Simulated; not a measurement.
# Ag4Ti4, HSE06: a self-consistent calculation at fixed positions

Program: an electronic-structure code (development build), plane waves with its own PAW datasets. The cell is strained, with displaced atoms. It was generated, and needn't be a real material.

## Input

Lengths are in Å, energies in eV and positions fractional. Keys for the starting density, mixing and convergence are left out.

```yaml
crystal:
  lattice:
    - [5.968339, -0.021491, 0.003019]
    - [-0.021491, 5.937665, 0.014238]
    - [0.002121, 0.010001, 4.173922]
  atoms:
    - { symbol: Ag, position: [0.996419, 0.999015, 0.992286] }
    - { symbol: Ag, position: [0.995436, 0.502011, 0.016447] }
    - { symbol: Ag, position: [0.498157, 0.99146, 0.9987] }
    - { symbol: Ag, position: [0.509315, 0.501784, 0.001218] }
    - { symbol: Ti, position: [0.249769, 0.253032, 0.486819] }
    - { symbol: Ti, position: [0.24218, 0.752579, 0.497784] }
    - { symbol: Ti, position: [0.745862, 0.25443, 0.504915] }
    - { symbol: Ti, position: [0.743732, 0.749931, 0.500652] }
kpoints:
  mp_grid: { grid: [2, 2, 3], shift: [0, 0, 0] }
magnetization:
  spin_polarized: false
scf:
  occupations: { method: fermi_dirac }
hamiltonian:
  pseudopotentials: { kind: paw }
  xc: hse06
basis:
  ecutwfc: 420
```

## Result

The hybrid ran on the mesh above. Its free energy and density were then corrected to a 3×3×4 mesh, by adding the change that a PBE run showed between the two meshes.

- Free energy: -40369.2137 eV per cell, -5046.1517 eV per atom (its zero depends on the PAW datasets)
- Valence electrons: 124
- k-points at the start of the run: 8
- Spin: not polarised

Electrons near each atom are the smooth valence density's integral over a sphere (radii in Å: Ag 1.40, Ti 1.40). The spheres may overlap, only waves up to 11 Å⁻¹ are summed, and the values aren't ionic charges.

| Atom | Electrons |
|---|---|
| Ag 1 | 18.20 |
| Ag 2 | 18.21 |
| Ag 3 | 18.21 |
| Ag 4 | 18.22 |
| Ti 5 | 10.56 |
| Ti 6 | 10.58 |
| Ti 7 | 10.58 |
| Ti 8 | 10.60 |

Long-wave Fourier components of the smooth valence density, as its integral over the cell times exp(-iG·r), in electrons:

| h k l | d, Å | Re | Im |
|---|---|---|---|
| 1 0 0 | 5.968 | -0.14 | 1.67 |
| 0 1 0 | 5.938 | -0.34 | 1.43 |
| 1 -1 0 | 4.225 | 0.03 | -1.01 |
| 1 1 0 | 4.194 | -0.01 | -1.79 |
| 0 0 1 | 4.174 | 24.8 | -1.39 |
| 0 1 1 | 3.422 | -0.04 | 3.44 |
| 1 0 1 | 3.422 | -0.97 | 0.54 |
| 1 0 -1 | 3.419 | 1.06 | 2.10 |
| 0 1 -1 | 3.407 | 0.62 | -1.20 |
| 2 0 0 | 2.984 | 22.1 | -1.54 |
| 1 -1 -1 | 2.973 | 0.12 | -0.98 |
| 0 2 0 | 2.969 | 22.1 | 1.79 |
| 1 -1 1 | 2.965 | 0.00 | 1.09 |
| 1 1 1 | 2.965 | 0.00 | 0.80 |

This state isn't known to be the ground state.
